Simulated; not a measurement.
# Pt2Nb6, r2SCAN: a self-consistent calculation at fixed positions

Program: an electronic-structure code (development build), plane waves with its own PAW datasets. The cell matches entry 1538194 of the Crystallography Open Database, at 0.991 times its volume per atom.

## Input

Lengths are in Å, energies in eV and positions fractional. Keys for the starting density, mixing and convergence are left out.

```yaml
crystal:
  lattice:
    - [5.09409465, 0.0, 0.0]
    - [0.0, 5.09409465, 0.0]
    - [0.0, 0.0, 5.09409465]
  atoms:
    - { symbol: Pt, position: [0.0, 0.0, 0.0] }
    - { symbol: Pt, position: [0.5, 0.5, 0.5] }
    - { symbol: Nb, position: [0.25, 0.0, 0.5] }
    - { symbol: Nb, position: [0.5, 0.75, 0.0] }
    - { symbol: Nb, position: [0.75, 0.0, 0.5] }
    - { symbol: Nb, position: [0.5, 0.25, 0.0] }
    - { symbol: Nb, position: [0.0, 0.5, 0.75] }
    - { symbol: Nb, position: [0.0, 0.5, 0.25] }
kpoints:
  mp_grid: { grid: [4, 4, 4], shift: [0.5, 0.5, 0.5] }
magnetization:
  spin_polarized: false
scf:
  occupations: { method: gaussian, width: 0.0392 }
  lower_state_search: "off"
hamiltonian:
  pseudopotentials: { kind: paw }
  xc: r2scan
basis:
  ecutwfc: 500
```

## Result

- Free energy: -52458.7100 eV per cell, -6557.3387 eV per atom (its zero depends on the PAW datasets)
- Energy extrapolated to zero smearing: -52458.7050 eV per cell
- Valence electrons: 114
- k-points at the start of the run: 4
- Spin: not polarised

Electrons near each atom are the smooth valence density's integral over a sphere (radii in Å: Pt 1.40, Nb 1.40). The spheres may overlap, only waves up to 11 Å⁻¹ are summed, and the values aren't ionic charges.

| Atom | Electrons |
|---|---|
| Pt 1 | 17.30 |
| Pt 2 | 17.30 |
| Nb 3 | 11.59 |
| Nb 4 | 11.59 |
| Nb 5 | 11.59 |
| Nb 6 | 11.59 |
| Nb 7 | 11.59 |
| Nb 8 | 11.59 |

Long-wave Fourier components of the smooth valence density, as its integral over the cell times exp(-iG·r), in electrons:

| h k l | d, Å | Re | Im |
|---|---|---|---|
| 0 1 1 | 3.602 | 8.84 | 0.00 |
| 0 1 -1 | 3.602 | 8.84 | 0.00 |
| 1 0 1 | 3.602 | 8.84 | 0.00 |
| 1 0 -1 | 3.602 | 8.84 | 0.00 |
| 1 1 0 | 3.602 | 8.84 | 0.00 |
| 1 -1 0 | 3.602 | 8.84 | 0.00 |
| 0 0 2 | 2.547 | 29.6 | 0.00 |
| 0 2 0 | 2.547 | 29.6 | 0.00 |
| 2 0 0 | 2.547 | 29.6 | 0.00 |
| 0 1 2 | 2.278 | 18.5 | 0.00 |
| 0 1 -2 | 2.278 | 18.5 | 0.00 |
| 0 2 1 | 2.278 | -18.5 | 0.00 |
| 0 2 -1 | 2.278 | -18.5 | 0.00 |
| 1 0 2 | 2.278 | -18.5 | 0.00 |

This state isn't known to be the ground state.
